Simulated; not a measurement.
# Bi2, a composed functional: a self-consistent calculation at fixed positions

Program: an electronic-structure code (development build), plane waves with its own PAW datasets. The cell is a known structure type with other elements put in, at an estimated volume. It was generated, and needn't be a real material.

## Input

Lengths are in Å, energies in eV and positions fractional. Keys for the starting density, mixing and convergence are left out.

```yaml
crystal:
  lattice:
    - [1.850512, 3.205176, 0.0]
    - [-1.850512, 3.205176, 0.0]
    - [0.0, 0.0, 5.976493]
  atoms:
    - { symbol: Bi, position: [0.33333, 0.33334, 0.25] }
    - { symbol: Bi, position: [0.66666, 0.66667, 0.75] }
kpoints:
  mp_grid: { grid: [4, 4, 2], shift: [0, 0, 0] }
magnetization:
  spin_polarized: false
scf:
  occupations: { method: fermi_dirac, width: 0.0283 }
hamiltonian:
  pseudopotentials: { kind: paw }
  xc:
    exchange: pbe
    correlation: pbe
    exx: { coeff: 0.23, omega: 0.305 }
basis:
  ecutwfc: 420
```

## Result

The hybrid ran on the mesh above. Its free energy and density were then corrected to a 6×6×3 mesh, by adding the change that a PBE run showed between the two meshes.

- Free energy: -24799.5906 eV per cell, -12399.7953 eV per atom (its zero depends on the PAW datasets)
- Valence electrons: 30
- k-points at the start of the run: 8
- Spin: not polarised

Electrons near each atom are the smooth valence density's integral over a sphere (radii in Å: Bi 1.40). The spheres may overlap, only waves up to 11 Å⁻¹ are summed, and the values aren't ionic charges.

| Atom | Electrons |
|---|---|
| Bi 1 | 12.64 |
| Bi 2 | 12.64 |

Long-wave Fourier components of the smooth valence density, as its integral over the cell times exp(-iG·r), in electrons:

| h k l | d, Å | Re | Im |
|---|---|---|---|
| 0 1 0 | 3.205 | -8.37 | 0.00 |
| 1 0 0 | 3.205 | -8.37 | 0.00 |
| 1 1 0 | 3.205 | -8.37 | 0.00 |
| 0 0 2 | 2.988 | -15.6 | 0.00 |
| 0 1 1 | 2.825 | -12.7 | 0.00 |
| 0 1 -1 | 2.825 | 12.7 | 0.00 |
| 1 0 1 | 2.825 | -12.7 | 0.00 |
| 1 0 -1 | 2.825 | 12.7 | 0.00 |
| 1 1 1 | 2.825 | 12.7 | 0.00 |
| 1 1 -1 | 2.825 | -12.7 | 0.00 |
| 0 1 2 | 2.186 | 5.15 | 0.00 |
| 0 1 -2 | 2.186 | 5.15 | 0.00 |
| 1 0 2 | 2.186 | 5.15 | 0.00 |
| 1 0 -2 | 2.186 | 5.15 | 0.00 |

This state isn't known to be the ground state.
